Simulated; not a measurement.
# Pt2K2O4, a composed functional: a self-consistent calculation at fixed positions

Program: an electronic-structure code (development build), plane waves with its own PAW datasets. The cell is a known structure type with other elements put in, at an estimated volume. It was generated, and needn't be a real material.

## Input

Lengths are in Å, energies in eV and positions fractional. Keys for the starting density, mixing and convergence are left out.

```yaml
crystal:
  lattice:
    - [0.0, 3.990372, 3.990372]
    - [3.990372, 0.0, 3.990372]
    - [3.990372, 3.990372, 0.0]
  atoms:
    - { symbol: Pt, position: [0.125, 0.125, 0.125] }
    - { symbol: Pt, position: [0.875, 0.875, 0.875] }
    - { symbol: K, position: [0.375, 0.375, 0.375] }
    - { symbol: K, position: [0.625, 0.625, 0.625] }
    - { symbol: O, position: [0.0, 0.0, 0.0] }
    - { symbol: O, position: [0.5, 0.0, 0.0] }
    - { symbol: O, position: [0.0, 0.0, 0.5] }
    - { symbol: O, position: [0.0, 0.5, 0.0] }
kpoints:
  mp_grid: { grid: [4, 4, 4], shift: [0.0, 0.0, 0.0] }
magnetization:
  spin_polarized: false
scf:
  occupations: { method: fermi_dirac }
  lower_state_search: "off"
hamiltonian:
  pseudopotentials: { kind: paw }
  xc: { exchange: r2scan, correlation: pbe }
basis:
  ecutwfc: 500
```

## Result

- Free energy: -30411.7435 eV per cell, -3801.4679 eV per atom (its zero depends on the PAW datasets)
- Energy extrapolated to zero smearing: -30411.6726 eV per cell
- Valence electrons: 78
- k-points at the start of the run: 8
- Spin: not polarised

Electrons near each atom are the smooth valence density's integral over a sphere (radii in Å: Pt 1.40, K 1.40, O 0.95). The spheres may overlap, only waves up to 11 Å⁻¹ are summed, and the values aren't ionic charges.

| Atom | Electrons |
|---|---|
| Pt 1 | 19.39 |
| Pt 2 | 19.39 |
| K 3 | 7.83 |
| K 4 | 7.83 |
| O 5 | 6.15 |
| O 6 | 6.15 |
| O 7 | 6.15 |
| O 8 | 6.15 |

Long-wave Fourier components of the smooth valence density, as its integral over the cell times exp(-iG·r), in electrons:

| h k l | d, Å | Re | Im |
|---|---|---|---|
| 0 0 1 | 4.608 | 21.5 | 0.00 |
| 0 1 0 | 4.608 | 21.5 | 0.00 |
| 1 0 0 | 4.608 | 21.5 | 0.00 |
| 1 1 1 | 4.608 | -21.5 | 0.00 |
| 0 1 -1 | 2.822 | 29.7 | 0.00 |
| 1 0 -1 | 2.822 | 29.7 | 0.00 |
| 1 1 2 | 2.822 | -29.7 | 0.00 |
| 1 -1 0 | 2.822 | 29.7 | 0.00 |
| 1 2 1 | 2.822 | -29.7 | 0.00 |
| 2 1 1 | 2.822 | -29.7 | 0.00 |
| 0 1 2 | 2.406 | 1.21 | 0.00 |
| 0 2 1 | 2.406 | 1.21 | 0.00 |
| 1 0 2 | 2.406 | 1.21 | 0.00 |
| 1 1 -1 | 2.406 | -1.21 | 0.00 |

This state isn't known to be the ground state.
